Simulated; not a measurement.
# PbPd2Y, PBE: a self-consistent calculation at fixed positions

Program: an electronic-structure code (development build), plane waves with its own PAW datasets. The cell matches entry 1523932 of the Crystallography Open Database, at 0.983 times its volume per atom.

## Input

Lengths are in Å, energies in eV and positions fractional. Keys for the starting density, mixing and convergence are left out.

```yaml
crystal:
  lattice:
    - [0.0, 3.36979454, 3.36979454]
    - [3.36979454, 0.0, 3.36979454]
    - [3.36979454, 3.36979454, 0.0]
  atoms:
    - { symbol: Pb, position: [0.0, 0.0, 0.0] }
    - { symbol: Pd, position: [0.25, 0.25, 0.25], spin: 1, spin_axis: [0.14039, -0.97047, -0.19615] }
    - { symbol: Pd, position: [0.75, 0.75, 0.75], spin: 1, spin_axis: [0.77405, 0.54214, 0.32699] }
    - { symbol: "Y", position: [0.5, 0.5, 0.5] }
kpoints:
  mp_grid: { grid: [5, 5, 5], shift: [0.0, 0.0, 0.0] }
magnetization:
  noncollinear: true
  spin_orbit: false
scf:
  occupations: { method: fermi_dirac }
hamiltonian:
  pseudopotentials: { kind: paw }
  xc: pbe
basis:
  ecutwfc: 420
```

## Result

- Free energy: -29703.4438 eV per cell, -7425.8609 eV per atom (its zero depends on the PAW datasets)
- Energy extrapolated to zero smearing: -29703.4129 eV per cell
- Valence electrons: 61
- k-points at the start of the run: 10
- Spin: spinor wavefunctions, with every site's spin moment under 0.01 μB

Electrons near each atom are the smooth valence density's integral over a sphere (radii in Å: Pb 1.40, Pd 1.40, Y 1.40). The spheres may overlap, only waves up to 11 Å⁻¹ are summed, and the values aren't ionic charges.

| Atom | Electrons |
|---|---|
| Pb 1 | 12.19 |
| Pd 2 | 17.37 |
| Pd 3 | 17.37 |
| Y 4 | 8.98 |

Long-wave Fourier components of the smooth valence density, as its integral over the cell times exp(-iG·r), in electrons:

| h k l | d, Å | Re | Im |
|---|---|---|---|
| 0 1 0 | 3.891 | 2.62 | 0.00 |
| 1 0 0 | 3.891 | 2.62 | 0.00 |
| 1 1 1 | 3.891 | 2.62 | 0.00 |
| 0 0 1 | 3.891 | 2.62 | 0.00 |
| 0 1 1 | 3.370 | -11.1 | 0.00 |
| 1 0 1 | 3.370 | -11.1 | 0.00 |
| 1 1 0 | 3.370 | -11.1 | 0.00 |
| 1 -1 0 | 2.383 | 28.1 | 0.00 |
| 0 1 -1 | 2.383 | 28.1 | 0.00 |
| 1 0 -1 | 2.383 | 28.1 | 0.00 |
| 1 1 2 | 2.383 | 28.1 | 0.00 |
| 1 2 1 | 2.383 | 28.1 | 0.00 |
| 2 1 1 | 2.383 | 28.1 | 0.00 |
| 1 -1 1 | 2.032 | 1.45 | 0.00 |

This state isn't known to be the ground state.
